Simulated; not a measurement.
# Ga11N12, PBE: a self-consistent calculation at fixed positions

Program: an electronic-structure code (development build), plane waves with its own PAW datasets. The cell is a crystal's, with a point defect. It was generated, and needn't be a real material.

## Input

Lengths are in Å, energies in eV and positions fractional. Keys for the starting density, mixing and convergence are left out.

```yaml
crystal:
  lattice:
    - [0.0, 4.55843904, 4.55843904]
    - [4.55843904, 0.0, 4.55843904]
    - [6.83765857, 6.83765857, 0.0]
  atoms:
    - { symbol: Ga, position: [0.0, 0.0, 0.333333333] }
    - { symbol: Ga, position: [0.0, 0.0, 0.666666667] }
    - { symbol: Ga, position: [0.0, 0.5, 0.0] }
    - { symbol: Ga, position: [0.0, 0.5, 0.333333333] }
    - { symbol: Ga, position: [0.0, 0.5, 0.666666667] }
    - { symbol: Ga, position: [0.5, 0.0, 0.0] }
    - { symbol: Ga, position: [0.5, 0.0, 0.333333333] }
    - { symbol: Ga, position: [0.5, 0.0, 0.666666667] }
    - { symbol: Ga, position: [0.5, 0.5, 0.0] }
    - { symbol: Ga, position: [0.5, 0.5, 0.333333333] }
    - { symbol: Ga, position: [0.5, 0.5, 0.666666667] }
    - { symbol: "N", position: [0.125, 0.125, 0.083333333], spin: 0.25 }
    - { symbol: "N", position: [0.125, 0.125, 0.416666667] }
    - { symbol: "N", position: [0.125, 0.125, 0.75], spin: 0.25 }
    - { symbol: "N", position: [0.125, 0.625, 0.083333333], spin: 0.25 }
    - { symbol: "N", position: [0.125, 0.625, 0.416666667] }
    - { symbol: "N", position: [0.125, 0.625, 0.75] }
    - { symbol: "N", position: [0.625, 0.125, 0.083333333], spin: 0.25 }
    - { symbol: "N", position: [0.625, 0.125, 0.416666667] }
    - { symbol: "N", position: [0.625, 0.125, 0.75] }
    - { symbol: "N", position: [0.625, 0.625, 0.083333333] }
    - { symbol: "N", position: [0.625, 0.625, 0.416666667] }
    - { symbol: "N", position: [0.625, 0.625, 0.75] }
kpoints:
  mp_grid: { grid: [4, 4, 3], shift: [0.5, 0.5, 0.5] }
magnetization:
  spin_polarized: true
scf:
  occupations: { method: fermi_dirac }
hamiltonian:
  pseudopotentials: { kind: paw }
  xc: pbe
basis:
  ecutwfc: 420
total_charge: -2
```

## Result

- Free energy: -46207.1701 eV per cell, -2009.0074 eV per atom (its zero depends on the PAW datasets)
- Energy extrapolated to zero smearing: -46207.1236 eV per cell
- Valence electrons: 205
- k-points at the start of the run: 16
- Spin: collinear

Electrons near each atom are the smooth valence density's integral over a sphere (radii in Å: Ga 1.40, N 1.02). The spheres may overlap, only waves up to 11 Å⁻¹ are summed, and the values aren't ionic charges. The spin moments are the program's own, from other spheres that don't overlap.

| Atom | Electrons | Spin moment, μB |
|---|---|---|
| Ga 1 | 12.84 | 0.00 |
| Ga 2 | 12.85 | 0.00 |
| Ga 3 | 12.83 | 0.00 |
| Ga 4 | 12.83 | 0.00 |
| Ga 5 | 12.85 | 0.00 |
| Ga 6 | 12.83 | 0.00 |
| Ga 7 | 12.83 | 0.00 |
| Ga 8 | 12.85 | 0.00 |
| Ga 9 | 12.83 | 0.00 |
| Ga 10 | 12.84 | 0.00 |
| Ga 11 | 12.85 | 0.00 |
| N 12 | 4.80 | 0.26 |
| N 13 | 4.99 | 0.01 |
| N 14 | 4.83 | 0.04 |
| N 15 | 4.81 | 0.24 |
| N 16 | 4.99 | 0.00 |
| N 17 | 4.99 | 0.00 |
| N 18 | 4.81 | 0.24 |
| N 19 | 4.99 | 0.00 |
| N 20 | 4.99 | 0.00 |
| N 21 | 4.99 | 0.00 |
| N 22 | 4.99 | 0.00 |
| N 23 | 4.99 | 0.00 |

Long-wave Fourier components of the smooth valence density, as its integral over the cell times exp(-iG·r), in electrons:

| h k l | d, Å | Re | Im |
|---|---|---|---|
| 0 0 1 | 7.895 | -11.9 | 0.01 |
| 1 1 1 | 5.583 | -11.1 | 0.06 |
| 0 1 1 | 5.264 | -11.0 | 0.03 |
| 1 0 1 | 5.264 | -11.0 | 0.03 |
| 0 1 0 | 5.264 | -10.9 | -0.16 |
| 1 0 0 | 5.264 | -10.9 | -0.16 |
| 1 1 2 | 4.558 | -10.6 | 0.15 |
| 1 1 0 | 4.558 | -10.7 | -0.05 |
| 0 0 2 | 3.948 | -10.1 | -0.19 |
| 0 1 2 | 3.830 | -10.1 | 0.04 |
| 1 0 2 | 3.830 | -10.1 | 0.04 |
| 1 0 -1 | 3.830 | -10.0 | -0.04 |
| 0 1 -1 | 3.830 | -10.0 | -0.04 |
| 1 1 3 | 3.223 | -9.25 | 0.00 |

This state isn't known to be the ground state.
